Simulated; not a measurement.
# KF6RhRb2, PBE +U: a self-consistent calculation at fixed positions

Program: an electronic-structure code (development build), plane waves with its own PAW datasets. The cell is strained, with displaced atoms. It was generated, and needn't be a real material.

## Input

Lengths are in Å, energies in eV and positions fractional. Keys for the starting density, mixing and convergence are left out.

```yaml
crystal:
  lattice:
    - [-0.029763, 4.378573, 4.319881]
    - [4.570987, -0.070947, 4.361066]
    - [4.464078, 4.312849, 0.035962]
  atoms:
    - { symbol: K, position: [0.491147, 0.543524, 0.508914] }
    - { symbol: F, position: [0.761618, 0.217069, 0.250074] }
    - { symbol: F, position: [0.199736, 0.782672, 0.197959] }
    - { symbol: F, position: [0.225589, 0.804459, 0.790776] }
    - { symbol: F, position: [0.770072, 0.22207, 0.787179] }
    - { symbol: F, position: [0.188236, 0.233165, 0.78746] }
    - { symbol: F, position: [0.807148, 0.774853, 0.200224] }
    - { symbol: Rh, position: [0.031178, 0.987071, 0.009745] }
    - { symbol: Rb, position: [0.251275, 0.252566, 0.244615] }
    - { symbol: Rb, position: [0.77197, 0.712419, 0.773128] }
kpoints:
  mp_grid: { grid: [4, 4, 4], shift: [0.5, 0.0, 0.0] }
magnetization:
  spin_polarized: true
scf:
  occupations: { method: fermi_dirac }
hamiltonian:
  pseudopotentials: { kind: paw }
  xc: pbe
  hubbard:
    projectors: all-electron-ortho-atomic
    sites: [{ species: Rh, l: d, u_eff: 0.54 }]
    double_counting: amf
basis:
  ecutwfc: 420
```

## Result

- Free energy: -19328.3442 eV per cell, -1932.8344 eV per atom (its zero depends on the PAW datasets)
- Energy extrapolated to zero smearing: -19328.3441 eV per cell
- Valence electrons: 86
- k-points at the start of the run: 32
- Spin: collinear, with every site's spin moment under 0.01 μB

Electrons near each atom are the smooth valence density's integral over a sphere (radii in Å: K 1.40, F 0.96, Rh 1.40, Rb 1.40). The spheres may overlap, only waves up to 11 Å⁻¹ are summed, and the values aren't ionic charges.

| Atom | Electrons |
|---|---|
| K 1 | 7.92 |
| F 2 | 6.67 |
| F 3 | 7.11 |
| F 4 | 6.80 |
| F 5 | 6.70 |
| F 6 | 6.84 |
| F 7 | 6.77 |
| Rh 8 | 18.57 |
| Rb 9 | 7.45 |
| Rb 10 | 7.45 |

Eigenvalues of the Hubbard occupation matrices (spin up; spin down):

- Rh 8 4d: 0.34 0.36 0.98 0.98 0.99; 0.34 0.36 0.98 0.98 0.99

Long-wave Fourier components of the smooth valence density, as its integral over the cell times exp(-iG·r), in electrons:

| h k l | d, Å | Re | Im |
|---|---|---|---|
| 0 1 0 | 5.174 | 13.3 | 2.35 |
| 1 0 0 | 5.110 | 16.7 | -2.53 |
| 1 1 1 | 5.067 | 17.3 | -0.45 |
| 0 0 1 | 5.013 | 16.9 | -0.39 |
| 0 1 1 | 4.530 | 21.4 | 0.31 |
| 1 0 1 | 4.380 | 21.9 | -3.82 |
| 1 1 0 | 4.322 | 21.6 | -2.54 |
| 1 -1 0 | 3.198 | 14.6 | -4.70 |
| 1 2 1 | 3.155 | 15.4 | 0.34 |
| 1 1 2 | 3.102 | 16.2 | -2.84 |
| 1 0 -1 | 3.100 | 16.1 | -2.07 |
| 0 1 -1 | 3.078 | 14.8 | 3.71 |
| 2 1 1 | 3.075 | 15.9 | -9.55 |
| 0 2 1 | 2.748 | 1.69 | 5.57 |

This state isn't known to be the ground state.
